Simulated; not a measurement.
# S4Nd2, a composed functional: a self-consistent calculation at fixed positions

Program: an electronic-structure code (development build), plane waves with its own PAW datasets. The cell matches entry 1529903 of the Crystallography Open Database, at 0.971 times its volume per atom.

## Input

Lengths are in Å, energies in eV and positions fractional. Keys for the starting density, mixing and convergence are left out.

```yaml
crystal:
  lattice:
    - [3.982667, 0.0, 0.0]
    - [0.0, 3.982667, 0.0]
    - [0.0, 0.0, 7.95246]
  atoms:
    - { symbol: S, position: [0.0, 0.0, 0.0] }
    - { symbol: S, position: [0.5, 0.5, 0.0] }
    - { symbol: Nd, position: [0.0, 0.5, 0.273] }
    - { symbol: Nd, position: [0.5, 0.0, 0.727] }
    - { symbol: S, position: [0.0, 0.5, 0.636] }
    - { symbol: S, position: [0.5, 0.0, 0.364] }
kpoints:
  mp_grid: { grid: [5, 5, 3], shift: [0.0, 0.0, 0.5] }
magnetization:
  spin_polarized: false
scf:
  occupations: { method: gaussian, width: 0.0183 }
  lower_state_search: "off"
hamiltonian:
  pseudopotentials: { kind: paw }
  xc: { exchange: { b88: 0.38, slater: 0.62 }, correlation: lyp }
basis:
  ecutwfc: 420
```

## Result

- Free energy: -17854.7316 eV per cell, -2975.7886 eV per atom (its zero depends on the PAW datasets)
- Energy extrapolated to zero smearing: -17854.7236 eV per cell
- Valence electrons: 52
- k-points at the start of the run: 12
- Spin: not polarised

Electrons near each atom are the smooth valence density's integral over a sphere (radii in Å: S 1.32, Nd 1.40). The spheres may overlap, only waves up to 11 Å⁻¹ are summed, and the values aren't ionic charges.

| Atom | Electrons |
|---|---|
| S 1 | 5.18 |
| S 2 | 5.18 |
| Nd 3 | 11.50 |
| Nd 4 | 11.50 |
| S 5 | 5.33 |
| S 6 | 5.33 |

Long-wave Fourier components of the smooth valence density, as its integral over the cell times exp(-iG·r), in electrons:

| h k l | d, Å | Re | Im |
|---|---|---|---|
| 0 0 1 | 7.952 | 0.09 | 0.00 |
| 0 0 2 | 3.976 | -10.3 | 0.00 |
| 0 1 1 | 3.561 | 0.00 | 10.5 |
| 0 1 -1 | 3.561 | 0.00 | -10.5 |
| 1 0 1 | 3.561 | 0.00 | -10.5 |
| 1 0 -1 | 3.561 | 0.00 | 10.5 |
| 1 1 0 | 2.816 | -12.1 | 0.00 |
| 1 -1 0 | 2.816 | -12.1 | 0.00 |
| 0 1 2 | 2.814 | 0.00 | 1.29 |
| 0 1 -2 | 2.814 | 0.00 | -1.29 |
| 1 0 2 | 2.814 | 0.00 | -1.29 |
| 1 0 -2 | 2.814 | 0.00 | 1.29 |
| 1 1 1 | 2.655 | 8.39 | 0.00 |
| 1 1 -1 | 2.655 | 8.39 | 0.00 |

This state isn't known to be the ground state.
